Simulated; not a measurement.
# Pt2Cd2I2Se4, PBEsol: a self-consistent calculation at fixed positions

Program: an electronic-structure code (development build), plane waves with its own PAW datasets. The cell is a known structure type with other elements put in, at an estimated volume. It was generated, and needn't be a real material.

## Input

Lengths are in Å, energies in eV and positions fractional. Keys for the starting density, mixing and convergence are left out.

```yaml
crystal:
  lattice:
    - [0.0, 4.033051, 0.0]
    - [6.570545, -2.016526, 0.0]
    - [0.150614, 0.0, -9.805356]
  atoms:
    - { symbol: Pt, position: [0.28679, 0.57358, 0.31286] }
    - { symbol: Pt, position: [0.71321, 0.42642, 0.68714] }
    - { symbol: Cd, position: [0.0, 0.0, 0.5] }
    - { symbol: Cd, position: [0.0, 0.0, 0.0] }
    - { symbol: I, position: [0.36088, 0.72176, 0.9234] }
    - { symbol: I, position: [0.63912, 0.27824, 0.0766] }
    - { symbol: Se, position: [0.92128, 0.84256, 0.25835] }
    - { symbol: Se, position: [0.07872, 0.15744, 0.74165] }
    - { symbol: Se, position: [0.35803, 0.71606, 0.55798] }
    - { symbol: Se, position: [0.64197, 0.28394, 0.44202] }
kpoints:
  mp_grid: { grid: [5, 3, 2], shift: [0.0, 0.0, 0.5] }
magnetization:
  spin_polarized: false
scf:
  occupations: { method: gaussian, width: 0.0139 }
  lower_state_search: "off"
hamiltonian:
  pseudopotentials: { kind: paw }
  xc: pbesol
basis:
  ecutwfc: 420
```

## Result

- Free energy: -77696.4303 eV per cell, -7769.6430 eV per atom (its zero depends on the PAW datasets)
- Energy extrapolated to zero smearing: -77696.4301 eV per cell
- Valence electrons: 174
- k-points at the start of the run: 15
- Spin: not polarised

Electrons near each atom are the smooth valence density's integral over a sphere (radii in Å: Pt 1.40, Cd 1.40, I 1.40, Se 1.40). The spheres may overlap, only waves up to 11 Å⁻¹ are summed, and the values aren't ionic charges.

| Atom | Electrons |
|---|---|
| Pt 1 | 16.62 |
| Pt 2 | 16.62 |
| Cd 3 | 18.79 |
| Cd 4 | 18.79 |
| I 5 | 15.08 |
| I 6 | 15.08 |
| Se 7 | 14.88 |
| Se 8 | 14.88 |
| Se 9 | 14.79 |
| Se 10 | 14.79 |

Long-wave Fourier components of the smooth valence density, as its integral over the cell times exp(-iG·r), in electrons:

| h k l | d, Å | Re | Im |
|---|---|---|---|
| 0 0 1 | 9.805 | -14.9 | 0.00 |
| 0 1 0 | 6.570 | 12.1 | 0.00 |
| 0 1 1 | 5.497 | 24.1 | 0.00 |
| 0 1 -1 | 5.420 | -2.47 | 0.00 |
| 0 0 2 | 4.903 | 22.0 | 0.00 |
| 0 1 2 | 3.958 | 13.4 | 0.00 |
| 0 1 -2 | 3.901 | 41.5 | 0.00 |
| 1 0 0 | 3.856 | 15.6 | 0.00 |
| 1 -1 0 | 3.856 | 15.6 | 0.00 |
| 1 0 1 | 3.594 | 5.81 | 0.00 |
| 1 -1 -1 | 3.594 | 5.81 | 0.00 |
| 1 0 -1 | 3.583 | -2.00 | 0.00 |
| 1 -1 1 | 3.583 | -2.00 | 0.00 |
| 0 2 0 | 3.285 | -7.90 | 0.00 |

This state isn't known to be the ground state.
